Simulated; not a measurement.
# S2Au3Cs, a composed functional: a self-consistent calculation at fixed positions

Program: an electronic-structure code (development build), plane waves with its own PAW datasets. The cell is a known structure type with other elements put in, at an estimated volume, with no exact symmetry. It was generated, and needn't be a real material.

## Input

Lengths are in Å, energies in eV and positions fractional. Keys for the starting density, mixing and convergence are left out.

```yaml
crystal:
  lattice:
    - [5.9708354, -0.09913632, 0.07149281]
    - [-3.07127206, 5.33582446, 0.04356456]
    - [0.05865354, 0.075133, 5.28187761]
  atoms:
    - { symbol: S, position: [0.657812, 0.340437, 0.291217] }
    - { symbol: S, position: [0.335565, 0.67214, 0.712794] }
    - { symbol: Au, position: [0.517855, 0.00391, 0.003209] }
    - { symbol: Au, position: [0.97644, 0.478483, 0.0124] }
    - { symbol: Au, position: [0.501571, 0.510876, 0.989434] }
    - { symbol: Cs, position: [0.008831, 0.018088, 0.501346] }
kpoints:
  mp_grid: { grid: [4, 4, 4], shift: [0.5, 0.0, 0.5] }
magnetization:
  spin_polarized: false
scf:
  occupations: { method: fermi_dirac }
  lower_state_search: "off"
hamiltonian:
  pseudopotentials: { kind: paw }
  xc: { exchange: b88, correlation: pbe }
basis:
  ecutwfc: 420
```

## Result

- Free energy: -47078.9973 eV per cell, -7846.4996 eV per atom (its zero depends on the PAW datasets)
- Energy extrapolated to zero smearing: -47078.9973 eV per cell
- Valence electrons: 78
- k-points at the start of the run: 32
- Spin: not polarised

Electrons near each atom are the smooth valence density's integral over a sphere (radii in Å: S 1.32, Au 1.40, Cs 1.40). The spheres may overlap, only waves up to 11 Å⁻¹ are summed, and the values aren't ionic charges.

| Atom | Electrons |
|---|---|
| S 1 | 5.66 |
| S 2 | 5.54 |
| Au 3 | 17.92 |
| Au 4 | 18.08 |
| Au 5 | 17.99 |
| Cs 6 | 6.70 |

Long-wave Fourier components of the smooth valence density, as the integral over the cell of the density times exp(-iG·r), in electrons:

| h k l | d, Å | Re | Im |
|---|---|---|---|
| 0 1 0 | 5.282 | -14.6 | -1.96 |
| 0 0 1 | 5.279 | 39.8 | -0.43 |
| 1 -1 0 | 5.271 | -14.3 | 2.24 |
| 1 0 0 | 5.123 | -14.9 | 3.86 |
| 0 1 1 | 3.791 | -23.2 | -0.60 |
| 1 0 1 | 3.742 | -11.3 | 2.34 |
| 1 -1 1 | 3.742 | -23.2 | 3.64 |
| 1 -1 -1 | 3.719 | -11.1 | -0.21 |
| 0 1 -1 | 3.680 | -10.8 | -0.86 |
| 1 0 -1 | 3.614 | -22.4 | 5.34 |
| 1 -2 0 | 3.078 | -3.53 | -1.15 |
| 1 1 0 | 2.990 | -3.14 | -3.18 |
| 2 -1 0 | 2.984 | -3.73 | -4.33 |
| 1 -2 -1 | 2.675 | -14.0 | -1.16 |

This state isn't known to be the ground state.
